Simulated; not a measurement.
# Pt2Lu2Ge2, r2SCAN: a self-consistent calculation at fixed positions

Program: an electronic-structure code (development build), plane waves with its own PAW datasets. The cell is a known structure type with other elements put in, at an estimated volume. It was generated, and needn't be a real material.

## Input

Lengths are in Å, energies in eV and positions fractional. Keys for the starting density, mixing and convergence are left out.

```yaml
crystal:
  lattice:
    - [-2.143075, 3.55691, 3.720617]
    - [4.286151, 0.0, 0.0]
    - [2.143075, 3.55691, -3.720617]
  atoms:
    - { symbol: Pt, position: [0.0357, 0.314, 0.4077] }
    - { symbol: Pt, position: [0.5923, 0.314, 0.9643] }
    - { symbol: Lu, position: [0.186, 0.686, 0.814] }
    - { symbol: Lu, position: [0.625, 0.625, 0.375] }
    - { symbol: Ge, position: [0.19, 0.984, 0.222] }
    - { symbol: Ge, position: [0.778, 0.984, 0.81] }
kpoints:
  mp_grid: { grid: [4, 5, 4], shift: [0.0, 0.5, 0.0] }
magnetization:
  spin_polarized: false
scf:
  occupations: { method: fermi_dirac }
  lower_state_search: "off"
hamiltonian:
  pseudopotentials: { kind: paw }
  xc: r2scan
basis:
  ecutwfc: 500
```

## Result

- Free energy: -63173.7205 eV per cell, -10528.9534 eV per atom (its zero depends on the PAW datasets)
- Energy extrapolated to zero smearing: -63173.6749 eV per cell
- Valence electrons: 114
- k-points at the start of the run: 27
- Spin: not polarised

Electrons near each atom are the smooth valence density's integral over a sphere (radii in Å: Pt 1.40, Lu 1.40, Ge 1.40). The spheres may overlap, only waves up to 11 Å⁻¹ are summed, and the values aren't ionic charges.

| Atom | Electrons |
|---|---|
| Pt 1 | 17.25 |
| Pt 2 | 17.25 |
| Lu 3 | 22.85 |
| Lu 4 | 22.86 |
| Ge 5 | 13.30 |
| Ge 6 | 13.30 |

Long-wave Fourier components of the smooth valence density, as its integral over the cell times exp(-iG·r), in electrons:

| h k l | d, Å | Re | Im |
|---|---|---|---|
| 1 0 0 | 5.142 | 1.90 | 0.97 |
| 0 0 1 | 5.142 | 1.90 | -0.97 |
| 1 0 -1 | 3.721 | -10.1 | -10.0 |
| 0 1 0 | 3.714 | -9.63 | 9.54 |
| 1 -1 -1 | 3.714 | -9.63 | 9.53 |
| 0 1 1 | 3.671 | 1.38 | 0.01 |
| 1 -1 0 | 3.671 | 1.38 | -0.01 |
| 1 0 1 | 3.557 | -3.99 | 0.00 |
| 0 1 -1 | 2.613 | 17.9 | -5.79 |
| 1 1 0 | 2.613 | 17.9 | -5.79 |
| 1 -1 -2 | 2.613 | 17.9 | -5.78 |
| 2 -1 -1 | 2.613 | 17.9 | -5.78 |
| 2 0 0 | 2.571 | -13.5 | -42.2 |
| 0 0 2 | 2.571 | -13.5 | 42.2 |

This state isn't known to be the ground state.
